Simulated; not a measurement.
# Pd6Sc2, r2SCAN: a self-consistent calculation at fixed positions

Program: an electronic-structure code (development build), plane waves with its own PAW datasets. The cell is a slab in vacuum. It was generated, and needn't be a real material.

## Input

Lengths are in Å, energies in eV and positions fractional. Keys for the starting density, mixing and convergence are left out.

```yaml
crystal:
  lattice:
    - [4.019306, 0.0, 0.0]
    - [0.017125, 5.614826, 0.0]
    - [0.0, 0.0, 21.65825824]
  atoms:
    - { symbol: Pd, position: [0.525359, 0.381819, 0.39246] }
    - { symbol: Pd, position: [0.482721, 0.901266, 0.5367634] }
    - { symbol: Pd, position: [0.520809, 0.834287, 0.4120474] }
    - { symbol: Pd, position: [0.579842, 0.376928, 0.53654592] }
    - { symbol: Pd, position: [0.062807, 0.092528, 0.48790405] }
    - { symbol: Pd, position: [0.039029, 0.623139, 0.59422232] }
    - { symbol: Sc, position: [0.054901, 0.641521, 0.45823527] }
    - { symbol: Sc, position: [0.118477, 0.097193, 0.60754] }
kpoints:
  mp_grid: { grid: [5, 3, 1], shift: [0.0, 0.5, 0.0] }
magnetization:
  spin_polarized: false
scf:
  occupations: { method: gaussian, width: 0.0447 }
  lower_state_search: "off"
hamiltonian:
  pseudopotentials: { kind: paw }
  xc: r2scan
efield:
  axis: 3
  dipole_correction: true
  amplitude: -0.11
basis:
  ecutwfc: 500
```

## Result

- Free energy: -46194.9572 eV per cell, -5774.3696 eV per atom (its zero depends on the PAW datasets)
- Energy extrapolated to zero smearing: -46194.9538 eV per cell
- Valence electrons: 130
- k-points at the start of the run: 8
- Spin: not polarised

Electrons near each atom are the smooth valence density's integral over a sphere (radii in Å: Pd 1.40, Sc 1.40). The spheres may overlap, only waves up to 11 Å⁻¹ are summed, and the values aren't ionic charges.

| Atom | Electrons |
|---|---|
| Pd 1 | 17.13 |
| Pd 2 | 17.68 |
| Pd 3 | 17.38 |
| Pd 4 | 17.31 |
| Pd 5 | 17.57 |
| Pd 6 | 17.27 |
| Sc 7 | 9.70 |
| Sc 8 | 9.58 |

Long-wave Fourier components of the smooth valence density, as its integral over the cell times exp(-iG·r), in electrons:

| h k l | d, Å | Re | Im |
|---|---|---|---|
| 0 0 1 | 21.658 | -115 | 0.18 |
| 0 0 2 | 10.829 | 77.7 | -1.40 |
| 0 0 3 | 7.219 | -32.3 | 4.18 |
| 0 1 0 | 5.615 | 1.25 | 5.48 |
| 0 1 1 | 5.435 | -4.12 | -2.65 |
| 0 1 -1 | 5.435 | -2.11 | -6.82 |
| 0 0 4 | 5.415 | -4.47 | -8.14 |
| 0 1 2 | 4.985 | 8.38 | 0.12 |
| 0 1 -2 | 4.985 | 7.13 | 4.66 |
| 0 1 3 | 4.432 | -11.3 | 1.67 |
| 0 1 -3 | 4.432 | -14.5 | 1.63 |
| 0 0 5 | 4.332 | 22.6 | 12.1 |
| 1 0 0 | 4.019 | -14.6 | -7.31 |
| 1 0 1 | 3.952 | 17.6 | 24.2 |

This state isn't known to be the ground state.
